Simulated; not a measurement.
# Au4B4Cl2, a composed functional: a self-consistent calculation at fixed positions

Program: an electronic-structure code (development build), plane waves with its own PAW datasets. The cell is a known structure type with other elements put in, at an estimated volume, with no exact symmetry. It was generated, and needn't be a real material.

## Input

Lengths are in Å, energies in eV and positions fractional. Keys for the starting density, mixing and convergence are left out.

```yaml
crystal:
  lattice:
    - [0.07275628, 5.02546285, 3.0890518]
    - [0.00481464, -5.0159237, 3.07371366]
    - [5.68949813, 0.03502428, -3.00832953]
  atoms:
    - { symbol: Au, position: [0.734198, 0.491907, 0.976148] }
    - { symbol: Au, position: [0.994027, 0.775155, 0.531536] }
    - { symbol: Au, position: [0.266833, 0.513215, 0.013261] }
    - { symbol: Au, position: [0.000551, 0.316566, 0.526857] }
    - { symbol: B, position: [0.711602, 0.793777, 0.253043] }
    - { symbol: B, position: [0.065949, 0.505504, 0.265247] }
    - { symbol: B, position: [0.281412, 0.205305, 0.733566] }
    - { symbol: B, position: [0.922889, 0.544742, 0.771238] }
    - { symbol: Cl, position: [0.357682, 0.164894, 0.259959] }
    - { symbol: Cl, position: [0.631084, 0.851249, 0.727944] }
kpoints:
  mp_grid: { grid: [4, 4, 3], shift: [0.0, 0.5, 0.0] }
magnetization:
  spin_polarized: false
scf:
  occupations: { method: fermi_dirac }
  lower_state_search: "off"
hamiltonian:
  pseudopotentials: { kind: paw }
  xc: { exchange: r2scan, correlation: pbe }
basis:
  ecutwfc: 500
```

## Result

- Free energy: -55431.7615 eV per cell, -5543.1762 eV per atom (its zero depends on the PAW datasets)
- Energy extrapolated to zero smearing: -55431.7162 eV per cell
- Valence electrons: 102
- k-points at the start of the run: 24
- Spin: not polarised

Electrons near each atom are the smooth valence density's integral over a sphere (radii in Å: Au 1.40, B 1.15, Cl 1.28). The spheres may overlap, only waves up to 11 Å⁻¹ are summed, and the values aren't ionic charges.

| Atom | Electrons |
|---|---|
| Au 1 | 18.15 |
| Au 2 | 18.05 |
| Au 3 | 17.99 |
| Au 4 | 18.00 |
| B 5 | 2.44 |
| B 6 | 2.49 |
| B 7 | 2.59 |
| B 8 | 2.97 |
| Cl 9 | 6.15 |
| Cl 10 | 6.16 |

Long-wave Fourier components of the smooth valence density, as its integral over the cell times exp(-iG·r), in electrons:

| h k l | d, Å | Re | Im |
|---|---|---|---|
| 0 0 1 | 5.726 | -1.05 | 6.99 |
| 1 -1 0 | 5.020 | 0.99 | -1.35 |
| 1 0 0 | 4.831 | 23.5 | 0.33 |
| 0 1 0 | 4.795 | -31.5 | 1.96 |
| 0 1 -1 | 4.743 | -21.5 | 0.52 |
| 1 0 -1 | 4.727 | -22.8 | -5.82 |
| 1 -1 1 | 3.801 | 1.80 | -0.27 |
| 1 -1 -1 | 3.750 | 5.00 | 1.19 |
| 1 0 1 | 3.132 | -32.8 | 3.76 |
| 0 1 1 | 3.108 | -25.6 | -1.39 |
| 1 1 -1 | 3.081 | 4.01 | -0.39 |
| 0 1 -2 | 3.066 | -30.0 | 2.60 |
| 1 0 -2 | 3.048 | 27.3 | 7.86 |
| 2 -1 0 | 2.868 | 11.7 | -1.60 |

This state isn't known to be the ground state.
